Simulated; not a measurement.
# C8Sc6Be2, PBE: a self-consistent calculation at fixed positions

Program: an electronic-structure code (development build), plane waves with its own PAW datasets. The cell is a known structure type with other elements put in, then strained and with its atoms displaced. It was generated, and needn't be a real material.

## Input

Lengths are in Å, energies in eV and positions fractional. Keys for the starting density, mixing and convergence are left out.

```yaml
crystal:
  lattice:
    - [5.637242, -0.007376, -0.00524]
    - [2.826683, -6.181713, 0.003389]
    - [1.497257, 0.003349, -5.436599]
  atoms:
    - { symbol: C, position: [0.285092, 0.261269, 0.918004] }
    - { symbol: C, position: [0.455062, 0.257923, 0.082936] }
    - { symbol: C, position: [0.707626, 0.745161, 0.083056] }
    - { symbol: C, position: [0.545151, 0.743621, 0.915155] }
    - { symbol: C, position: [0.048027, 0.745471, 0.417238] }
    - { symbol: C, position: [0.209379, 0.743117, 0.581315] }
    - { symbol: C, position: [0.951166, 0.254546, 0.581931] }
    - { symbol: C, position: [0.798511, 0.251734, 0.421313] }
    - { symbol: Sc, position: [0.193271, 0.617592, 0.992382] }
    - { symbol: Sc, position: [0.808571, 0.379328, 0.999188] }
    - { symbol: Sc, position: [0.304168, 0.384924, 0.497418] }
    - { symbol: Sc, position: [0.68466, 0.619576, 0.503571] }
    - { symbol: Sc, position: [0.757077, 0.003647, 0.758601] }
    - { symbol: Sc, position: [0.238708, 0.000841, 0.238028] }
    - { symbol: Be, position: [0.270917, 0.997883, 0.727327] }
    - { symbol: Be, position: [0.729964, 0.004612, 0.271534] }
kpoints:
  mp_grid: { grid: [4, 3, 4], shift: [0.0, 0.5, 0.5] }
magnetization:
  spin_polarized: false
scf:
  occupations: { method: fermi_dirac }
  lower_state_search: "off"
hamiltonian:
  pseudopotentials: { kind: paw }
  xc: pbe
basis:
  ecutwfc: 420
```

## Result

- Free energy: -15013.4066 eV per cell, -938.3379 eV per atom (its zero depends on the PAW datasets)
- Energy extrapolated to zero smearing: -15013.3301 eV per cell
- Valence electrons: 102
- k-points at the start of the run: 24
- Spin: not polarised

Electrons near each atom are the smooth valence density's integral over a sphere (radii in Å: C 1.06, Sc 1.40, Be 1.31). The spheres may overlap, only waves up to 11 Å⁻¹ are summed, and the values aren't ionic charges.

| Atom | Electrons |
|---|---|
| C 1 | 3.97 |
| C 2 | 3.98 |
| C 3 | 3.96 |
| C 4 | 3.98 |
| C 5 | 4.01 |
| C 6 | 4.04 |
| C 7 | 4.10 |
| C 8 | 4.09 |
| Sc 9 | 9.79 |
| Sc 10 | 9.77 |
| Sc 11 | 9.78 |
| Sc 12 | 9.78 |
| Sc 13 | 9.80 |
| Sc 14 | 9.81 |
| Be 15 | 1.86 |
| Be 16 | 1.86 |

Long-wave Fourier components of the smooth valence density, as its integral over the cell times exp(-iG·r), in electrons:

| h k l | d, Å | Re | Im |
|---|---|---|---|
| 0 1 0 | 6.178 | -6.89 | -0.22 |
| 0 0 1 | 5.435 | 0.71 | 0.60 |
| 1 1 0 | 4.979 | 1.49 | -0.15 |
| 1 0 0 | 4.968 | 0.65 | -0.32 |
| 1 1 1 | 4.218 | -10.7 | 0.22 |
| 1 0 1 | 4.216 | -10.9 | -0.15 |
| 0 1 -1 | 4.085 | 0.95 | 0.14 |
| 0 1 1 | 4.077 | 0.34 | -0.72 |
| 1 1 -1 | 3.294 | 8.04 | -0.12 |
| 1 0 -1 | 3.289 | 7.96 | 0.09 |
| 1 2 0 | 3.287 | 0.81 | -0.21 |
| 1 -1 0 | 3.277 | 0.49 | 1.25 |
| 0 2 0 | 3.089 | -3.12 | -0.33 |
| 1 2 1 | 3.035 | -27.2 | -0.44 |

This state isn't known to be the ground state.
